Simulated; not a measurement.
# S8Ga2In2Cd2, PBE: a self-consistent calculation at fixed positions

Program: an electronic-structure code (development build), plane waves with its own PAW datasets. The cell is strained, with displaced atoms. It was generated, and needn't be a real material.

## Input

Lengths are in Å, energies in eV and positions fractional. Keys for the starting density, mixing and convergence are left out.

```yaml
crystal:
  lattice:
    - [5.847487, 3.380685, 0.057502]
    - [-1.902986, 3.300705, -0.067916]
    - [0.203825, -0.13722, 12.564344]
  atoms:
    - { symbol: S, position: [0.996779, 0.024646, 0.325348] }
    - { symbol: S, position: [0.519136, 0.514671, 0.356501] }
    - { symbol: S, position: [0.200847, 0.532981, 0.090625] }
    - { symbol: S, position: [0.685, 0.952151, 0.077447] }
    - { symbol: Ga, position: [0.189908, 0.501854, 0.281234] }
    - { symbol: Ga, position: [0.634472, 0.031644, 0.271958] }
    - { symbol: In, position: [0.138122, 0.465518, 0.802427] }
    - { symbol: In, position: [0.655336, 0.998772, 0.809183] }
    - { symbol: Cd, position: [0.992283, 0.029429, 0.544331] }
    - { symbol: Cd, position: [0.493338, 0.531018, 0.520906] }
    - { symbol: S, position: [0.338623, 0.958887, 0.93147] }
    - { symbol: S, position: [0.832311, 0.498433, 0.918186] }
    - { symbol: S, position: [0.219239, 0.509895, 0.611425] }
    - { symbol: S, position: [0.658511, 0.019174, 0.60798] }
kpoints:
  mp_grid: { grid: [3, 5, 2], shift: [0.0, 0.5, 0.5] }
magnetization:
  spin_polarized: false
scf:
  occupations: { method: fermi_dirac }
  lower_state_search: "off"
hamiltonian:
  pseudopotentials: { kind: paw }
  xc: pbe
basis:
  ecutwfc: 420
```

## Result

- Free energy: -42486.8759 eV per cell, -3034.7768 eV per atom (its zero depends on the PAW datasets)
- Energy extrapolated to zero smearing: -42486.7777 eV per cell
- Valence electrons: 140
- k-points at the start of the run: 15
- Spin: not polarised

Electrons near each atom are the smooth valence density's integral over a sphere (radii in Å: S 1.32, Ga 1.40, In 1.40, Cd 1.40). The spheres may overlap, only waves up to 11 Å⁻¹ are summed, and the values aren't ionic charges.

| Atom | Electrons |
|---|---|
| S 1 | 5.33 |
| S 2 | 5.80 |
| S 3 | 5.04 |
| S 4 | 5.01 |
| Ga 5 | 12.06 |
| Ga 6 | 12.07 |
| In 7 | 11.41 |
| In 8 | 11.40 |
| Cd 9 | 18.78 |
| Cd 10 | 19.47 |
| S 11 | 5.05 |
| S 12 | 5.16 |
| S 13 | 5.61 |
| S 14 | 5.51 |

Long-wave Fourier components of the smooth valence density, as its integral over the cell times exp(-iG·r), in electrons:

| h k l | d, Å | Re | Im |
|---|---|---|---|
| 0 0 1 | 12.557 | -28.3 | 3.53 |
| 1 0 0 | 6.754 | -4.88 | -1.42 |
| 0 0 2 | 6.279 | 2.27 | 5.97 |
| 1 0 1 | 5.991 | -0.12 | 6.92 |
| 1 0 -1 | 5.906 | 4.53 | -4.07 |
| 1 0 2 | 4.638 | -3.48 | -2.17 |
| 1 0 -2 | 4.560 | -1.25 | 4.98 |
| 0 0 3 | 4.186 | -19.9 | 32.4 |
| 0 1 0 | 3.808 | -0.20 | -1.40 |
| 0 1 -1 | 3.681 | 1.31 | -0.02 |
| 0 1 1 | 3.609 | 2.65 | 3.72 |
| 1 0 3 | 3.585 | 2.23 | -0.31 |
| 1 0 -3 | 3.531 | 1.52 | -5.27 |
| 2 0 0 | 3.377 | 10.7 | -32.5 |

This state isn't known to be the ground state.
